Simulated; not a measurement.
# Ti2O4, a composed functional: a self-consistent calculation at fixed positions

Program: an electronic-structure code (development build), plane waves with its own PAW datasets. The cell is a known structure type with other elements put in, at an estimated volume. It was generated, and needn't be a real material.

## Input

Lengths are in Å, energies in eV and positions fractional. Keys for the starting density, mixing and convergence are left out.

```yaml
crystal:
  lattice:
    - [3.160545, 0.0, 0.0]
    - [0.0, 4.364016, 0.0]
    - [0.514388, 0.0, 4.384857]
  atoms:
    - { symbol: Ti, position: [0.0, 0.0, 0.0], spin: 1.0 }
    - { symbol: Ti, position: [0.5, 0.5, 0.5], spin: 1.0 }
    - { symbol: O, position: [0.9607, 0.2968, 0.2951] }
    - { symbol: O, position: [0.5393, 0.7968, 0.2049] }
    - { symbol: O, position: [0.0393, 0.7032, 0.7049] }
    - { symbol: O, position: [0.4607, 0.2032, 0.7951] }
kpoints:
  mp_grid: { grid: [4, 3, 3], shift: [0, 0, 0] }
magnetization:
  spin_polarized: true
scf:
  occupations: { method: fermi_dirac }
hamiltonian:
  pseudopotentials: { kind: paw }
  xc:
    exchange: pbe
    correlation: pbe
    exx: { coeff: 0.131, omega: 0.171 }
basis:
  ecutwfc: 420
```

## Result

The hybrid ran on the mesh above. Its free energy and density were then corrected to a 6×4×4 mesh, by adding the change that a PBE run showed between the two meshes.

- Free energy: -7274.9562 eV per cell, -1212.4927 eV per atom (its zero depends on the PAW datasets)
- Valence electrons: 48
- k-points at the start of the run: 14
- Spin: collinear, with every site's spin moment under 0.01 μB

Electrons near each atom are the smooth valence density's integral over a sphere (radii in Å: Ti 1.40, O 0.95). The spheres may overlap, only waves up to 11 Å⁻¹ are summed, and the values aren't ionic charges.

| Atom | Electrons |
|---|---|
| Ti 1 | 12.32 |
| Ti 2 | 12.32 |
| O 3 | 5.84 |
| O 4 | 5.84 |
| O 5 | 5.84 |
| O 6 | 5.84 |

Long-wave Fourier components of the smooth valence density, as its integral over the cell times exp(-iG·r), in electrons:

| h k l | d, Å | Re | Im |
|---|---|---|---|
| 0 1 1 | 3.093 | 16.0 | 0.00 |
| 0 1 -1 | 3.093 | 16.0 | 0.00 |
| 1 0 1 | 2.706 | 12.6 | 0.00 |
| 1 1 0 | 2.548 | 7.89 | 0.00 |
| 1 -1 0 | 2.548 | 7.89 | 0.00 |
| 1 0 -1 | 2.422 | 3.97 | 0.00 |
| 1 1 1 | 2.300 | -14.1 | 0.00 |
| 1 -1 1 | 2.300 | 14.1 | 0.00 |
| 0 0 2 | 2.192 | -0.92 | 0.00 |
| 0 2 0 | 2.182 | -0.74 | 0.00 |
| 1 1 -1 | 2.118 | 10.9 | 0.00 |
| 1 -1 -1 | 2.118 | -10.9 | 0.00 |
| 0 1 2 | 1.959 | 6.02 | 0.00 |
| 0 1 -2 | 1.959 | -6.02 | 0.00 |

This state isn't known to be the ground state.
